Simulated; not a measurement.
# Hg3Ge2S8K2, PBE: a self-consistent calculation at fixed positions

Program: an electronic-structure code (development build), plane waves with its own PAW datasets. The cell is strained, with displaced atoms. It was generated, and needn't be a real material.

## Input

Lengths are in Å, energies in eV and positions fractional. Keys for the starting density, mixing and convergence are left out.

```yaml
crystal:
  lattice:
    - [4.810154, 4.300527, 0.283609]
    - [4.424966, -3.858486, 0.150422]
    - [0.316242, -0.117447, -9.365906]
  atoms:
    - { symbol: Hg, position: [0.629654, 0.378125, 0.497354] }
    - { symbol: Hg, position: [0.149694, 0.814106, 0.485002] }
    - { symbol: Hg, position: [0.485869, 0.515974, 0.011232] }
    - { symbol: Ge, position: [0.087666, 0.433069, 0.277805] }
    - { symbol: Ge, position: [0.582721, 0.875724, 0.739065] }
    - { symbol: S, position: [0.206173, 0.282875, 0.46044] }
    - { symbol: S, position: [0.75262, 0.791531, 0.529447] }
    - { symbol: S, position: [0.250939, 0.256931, 0.064818] }
    - { symbol: S, position: [0.741199, 0.750342, 0.913049] }
    - { symbol: S, position: [0.719656, 0.367179, 0.238848] }
    - { symbol: S, position: [0.573626, 0.220284, 0.743086] }
    - { symbol: S, position: [0.138406, 0.75834, 0.260666] }
    - { symbol: S, position: [0.250122, 0.798036, 0.738574] }
    - { symbol: K, position: [0.622038, 0.955932, 0.238852] }
    - { symbol: K, position: [0.038597, 0.385236, 0.747448] }
kpoints:
  mp_grid: { grid: [3, 3, 2], shift: [0.5, 0.0, 0.5] }
magnetization:
  spin_polarized: false
scf:
  occupations: { method: fermi_dirac }
  lower_state_search: "off"
hamiltonian:
  pseudopotentials: { kind: paw }
  xc: pbe
basis:
  ecutwfc: 420
```

## Result

- Free energy: -60325.9253 eV per cell, -4021.7284 eV per atom (its zero depends on the PAW datasets)
- Energy extrapolated to zero smearing: -60325.9253 eV per cell
- Valence electrons: 154
- k-points at the start of the run: 9
- Spin: not polarised

Electrons near each atom are the smooth valence density's integral over a sphere (radii in Å: Hg 1.40, Ge 1.40, S 1.32, K 1.40). The spheres may overlap, only waves up to 11 Å⁻¹ are summed, and the values aren't ionic charges.

| Atom | Electrons |
|---|---|
| Hg 1 | 18.56 |
| Hg 2 | 18.89 |
| Hg 3 | 18.64 |
| Ge 4 | 13.69 |
| Ge 5 | 13.90 |
| S 6 | 5.56 |
| S 7 | 5.37 |
| S 8 | 5.32 |
| S 9 | 5.59 |
| S 10 | 5.36 |
| S 11 | 5.56 |
| S 12 | 5.88 |
| S 13 | 5.37 |
| K 14 | 7.95 |
| K 15 | 7.88 |

Long-wave Fourier components of the smooth valence density, as its integral over the cell times exp(-iG·r), in electrons:

| h k l | d, Å | Re | Im |
|---|---|---|---|
| 0 0 1 | 9.368 | -23.2 | -2.85 |
| 1 0 0 | 6.405 | -18.8 | -1.41 |
| 0 1 0 | 5.827 | -24.5 | 7.43 |
| 1 0 -1 | 5.359 | -9.00 | 15.8 |
| 1 0 1 | 5.219 | -27.3 | -13.5 |
| 0 1 1 | 4.973 | -19.7 | 10.7 |
| 0 1 -1 | 4.922 | 0.10 | -15.7 |
| 0 0 2 | 4.684 | 7.77 | 2.72 |
| 1 1 0 | 4.606 | 8.56 | 5.35 |
| 1 1 -1 | 4.152 | -20.3 | 0.67 |
| 1 1 1 | 4.115 | -4.00 | -8.32 |
| 1 -1 0 | 4.064 | -5.27 | -1.72 |
| 1 0 -2 | 3.833 | -17.0 | -13.5 |
| 1 -1 -1 | 3.765 | 26.9 | 23.9 |

This state isn't known to be the ground state.
